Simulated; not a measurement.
# Cs2Y2Pr2P6, a composed functional: a self-consistent calculation at fixed positions

Program: an electronic-structure code (development build), plane waves with its own PAW datasets. The cell is a known structure type with other elements put in, at an estimated volume. It was generated, and needn't be a real material.

## Input

Lengths are in Å, energies in eV and positions fractional. Keys for the starting density, mixing and convergence are left out.

```yaml
crystal:
  lattice:
    - [4.134337, 0.0, 0.0]
    - [2.067169, -7.87559, 0.0]
    - [0.0, 0.0, -10.943024]
  atoms:
    - { symbol: Cs, position: [0.74432, 0.51136, 0.75] }
    - { symbol: Cs, position: [0.25568, 0.48864, 0.25] }
    - { symbol: "Y", position: [0.0, 0.0, 0.0] }
    - { symbol: "Y", position: [0.0, 0.0, 0.5] }
    - { symbol: Pr, position: [0.46003, 0.07994, 0.75] }
    - { symbol: Pr, position: [0.53997, 0.92006, 0.25] }
    - { symbol: P, position: [0.37728, 0.24544, 0.94361] }
    - { symbol: P, position: [0.62272, 0.75456, 0.44361] }
    - { symbol: P, position: [0.62272, 0.75456, 0.05639] }
    - { symbol: P, position: [0.37728, 0.24544, 0.55639] }
    - { symbol: P, position: [0.0588, 0.8824, 0.75] }
    - { symbol: P, position: [0.9412, 0.1176, 0.25] }
kpoints:
  mp_grid: { grid: [5, 3, 2], shift: [0.0, 0.0, 0.5] }
magnetization:
  spin_polarized: false
scf:
  occupations: { method: fermi_dirac }
  lower_state_search: "off"
hamiltonian:
  pseudopotentials: { kind: paw }
  xc: { exchange: { pbe: 0.46, rpbe: 0.54 }, correlation: pbesol }
basis:
  ecutwfc: 420
```

## Result

- Free energy: -37560.2457 eV per cell, -3130.0205 eV per atom (its zero depends on the PAW datasets)
- Energy extrapolated to zero smearing: -37559.9923 eV per cell
- Valence electrons: 96
- k-points at the start of the run: 8
- Spin: not polarised

Electrons near each atom are the smooth valence density's integral over a sphere (radii in Å: Cs 1.40, Y 1.40, Pr 1.40, P 1.39). The spheres may overlap, only waves up to 11 Å⁻¹ are summed, and the values aren't ionic charges.

| Atom | Electrons |
|---|---|
| Cs 1 | 6.71 |
| Cs 2 | 6.71 |
| Y 3 | 8.85 |
| Y 4 | 8.85 |
| Pr 5 | 10.83 |
| Pr 6 | 10.83 |
| P 7 | 4.50 |
| P 8 | 4.50 |
| P 9 | 4.50 |
| P 10 | 4.50 |
| P 11 | 4.66 |
| P 12 | 4.66 |

Long-wave Fourier components of the smooth valence density, as its integral over the cell times exp(-iG·r), in electrons:

| h k l | d, Å | Re | Im |
|---|---|---|---|
| 0 1 0 | 7.876 | 31.0 | 0.00 |
| 0 1 1 | 6.392 | 9.31 | 0.00 |
| 0 1 -1 | 6.392 | -9.31 | 0.00 |
| 0 0 2 | 5.471 | -11.2 | 0.00 |
| 0 1 2 | 4.494 | 5.71 | 0.00 |
| 0 1 -2 | 4.494 | 5.71 | 0.00 |
| 1 0 0 | 3.999 | -4.76 | 0.00 |
| 1 1 0 | 3.999 | -4.76 | 0.00 |
| 0 2 0 | 3.938 | 20.0 | 0.00 |
| 1 1 1 | 3.756 | 0.44 | 0.00 |
| 1 1 -1 | 3.756 | -0.44 | 0.00 |
| 1 0 1 | 3.756 | -0.44 | 0.00 |
| 1 0 -1 | 3.756 | 0.44 | 0.00 |
| 0 2 1 | 3.705 | 8.49 | 0.00 |

This state isn't known to be the ground state.
